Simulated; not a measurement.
# Li8Zn4Si4, r2SCAN: a self-consistent calculation at fixed positions

Program: an electronic-structure code (development build), plane waves with its own PAW datasets. The cell is a crystal's, with a point defect. It was generated, and needn't be a real material.

## Input

Lengths are in Å, energies in eV and positions fractional. Keys for the starting density, mixing and convergence are left out.

```yaml
crystal:
  lattice:
    - [4.286077, -0.000375, -0.030538]
    - [-2.143364, 3.634003, 0.014096]
    - [-0.11827, -0.005245, 16.035377]
  atoms:
    - { symbol: Li, position: [0.322475, 0.655645, 0.055383] }
    - { symbol: Li, position: [0.635292, 0.323789, 0.957041] }
    - { symbol: Zn, position: [0.018518, 0.058989, 0.384762] }
    - { symbol: Zn, position: [0.96834, 0.000545, 0.616219] }
    - { symbol: Li, position: [0.350809, 0.638505, 0.539474] }
    - { symbol: Li, position: [0.720833, 0.349972, 0.456125] }
    - { symbol: Zn, position: [0.036544, 0.013931, 0.12945] }
    - { symbol: Zn, position: [0.956271, 0.978153, 0.869325] }
    - { symbol: Li, position: [0.310255, 0.708867, 0.873852] }
    - { symbol: Si, position: [0.697136, 0.34984, 0.121419] }
    - { symbol: Si, position: [0.351682, 0.711741, 0.705353] }
    - { symbol: Li, position: [0.69182, 0.336045, 0.29977] }
    - { symbol: Li, position: [0.337365, 0.658324, 0.211553] }
    - { symbol: Li, position: [0.674701, 0.381268, 0.783979] }
    - { symbol: Si, position: [0.328986, 0.69273, 0.374139] }
    - { symbol: Si, position: [0.68347, 0.326088, 0.624248] }
kpoints:
  mp_grid: { grid: [5, 5, 2], shift: [0.0, 0.5, 0.0] }
magnetization:
  spin_polarized: false
scf:
  occupations: { method: fermi_dirac, width: 0.1068 }
  lower_state_search: "off"
hamiltonian:
  pseudopotentials: { kind: paw }
  xc: r2scan
basis:
  ecutwfc: 500
```

## Result

- Free energy: -17501.2458 eV per cell, -1093.8279 eV per atom (its zero depends on the PAW datasets)
- Energy extrapolated to zero smearing: -17501.1844 eV per cell
- Valence electrons: 88
- k-points at the start of the run: 26
- Spin: not polarised

Electrons near each atom are the smooth valence density's integral over a sphere (radii in Å: Li 1.40, Zn 1.40, Si 1.40). The spheres may overlap, only waves up to 11 Å⁻¹ are summed, and the values aren't ionic charges.

| Atom | Electrons |
|---|---|
| Li 1 | 2.81 |
| Li 2 | 2.68 |
| Zn 3 | 11.46 |
| Zn 4 | 11.51 |
| Li 5 | 2.86 |
| Li 6 | 2.84 |
| Zn 7 | 11.44 |
| Zn 8 | 11.16 |
| Li 9 | 2.98 |
| Si 10 | 3.40 |
| Si 11 | 3.12 |
| Li 12 | 2.78 |
| Li 13 | 2.76 |
| Li 14 | 2.84 |
| Si 15 | 3.46 |
| Si 16 | 3.43 |

Long-wave Fourier components of the smooth valence density, as the integral over the cell of the density times exp(-iG·r), in electrons:

| h k l | d, Å | Re | Im |
|---|---|---|---|
| 0 0 1 | 16.034 | -2.79 | 0.14 |
| 0 0 2 | 8.017 | 0.49 | -1.16 |
| 0 0 3 | 5.345 | -3.62 | -1.62 |
| 0 0 4 | 4.008 | -38.6 | -0.71 |
| 1 -1 0 | 3.692 | 24.1 | 3.89 |
| 1 0 0 | 3.691 | 25.9 | 1.68 |
| 0 1 0 | 3.634 | 24.7 | -2.28 |
| 1 -1 -1 | 3.607 | -0.42 | -4.57 |
| 1 0 -1 | 3.607 | 3.65 | -0.74 |
| 1 -1 1 | 3.588 | -1.14 | -3.20 |
| 1 0 1 | 3.587 | -7.28 | -1.81 |
| 0 1 -1 | 3.544 | 3.24 | 2.27 |
| 0 1 1 | 3.543 | -4.39 | 4.34 |
| 1 0 -2 | 3.369 | 3.54 | -0.29 |

This state isn't known to be the ground state.
